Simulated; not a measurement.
# BeK3As2, PBE: a self-consistent calculation at fixed positions

Program: an electronic-structure code (development build), plane waves with its own PAW datasets. The cell is a crystal's, with a point defect. It was generated, and needn't be a real material.

## Input

Lengths are in Å, energies in eV and positions fractional. Keys for the starting density, mixing and convergence are left out.

```yaml
crystal:
  lattice:
    - [2.637396, 4.798641, -0.072795]
    - [-2.708469, 4.839675, -0.09102]
    - [0.051281, -3.355951, 8.967289]
  atoms:
    - { symbol: Be, position: [0.953965, 0.005107, 0.992159] }
    - { symbol: K, position: [0.305034, 0.350134, 0.102598] }
    - { symbol: K, position: [0.62204, 0.600589, 0.860747] }
    - { symbol: As, position: [0.05978, 0.0338, 0.236975] }
    - { symbol: As, position: [0.958797, 0.936654, 0.7508] }
    - { symbol: K, position: [0.218663, 0.215879, 0.604518] }
kpoints:
  mp_grid: { grid: [4, 4, 2], shift: [0.5, 0.0, 0.5] }
magnetization:
  spin_polarized: false
scf:
  occupations: { method: fermi_dirac }
  lower_state_search: "off"
hamiltonian:
  pseudopotentials: { kind: paw }
  xc: pbe
basis:
  ecutwfc: 420
```

## Result

- Free energy: -14419.0870 eV per cell, -2403.1812 eV per atom (its zero depends on the PAW datasets)
- Energy extrapolated to zero smearing: -14419.0036 eV per cell
- Valence electrons: 59
- k-points at the start of the run: 16
- Spin: not polarised

Electrons near each atom are the smooth valence density's integral over a sphere (radii in Å: Be 1.31, K 1.40, As 1.40). The spheres may overlap, only waves up to 11 Å⁻¹ are summed, and the values aren't ionic charges.

| Atom | Electrons |
|---|---|
| Be 1 | 1.80 |
| K 2 | 7.85 |
| K 3 | 7.88 |
| As 4 | 13.90 |
| As 5 | 14.01 |
| K 6 | 7.82 |

Long-wave Fourier components of the smooth valence density, as its integral over the cell times exp(-iG·r), in electrons:

| h k l | d, Å | Re | Im |
|---|---|---|---|
| 0 0 1 | 8.909 | 8.31 | 6.48 |
| 1 1 -1 | 4.768 | 9.45 | 3.06 |
| 0 1 0 | 4.616 | 17.3 | -5.75 |
| 1 0 0 | 4.568 | 19.2 | -9.18 |
| 1 1 0 | 4.484 | 12.7 | -2.66 |
| 0 1 -1 | 4.467 | 4.23 | 4.51 |
| 0 0 2 | 4.454 | -21.4 | -7.95 |
| 1 0 -1 | 4.402 | 7.19 | 3.88 |
| 1 1 -2 | 3.970 | -28.1 | -7.11 |
| 0 1 1 | 3.808 | -14.0 | 1.53 |
| 1 0 1 | 3.795 | -13.7 | 1.87 |
| 0 1 -2 | 3.570 | -6.31 | -1.28 |
| 1 0 -2 | 3.525 | -4.43 | 2.48 |
| 1 1 1 | 3.521 | -0.53 | 0.82 |

This state isn't known to be the ground state.
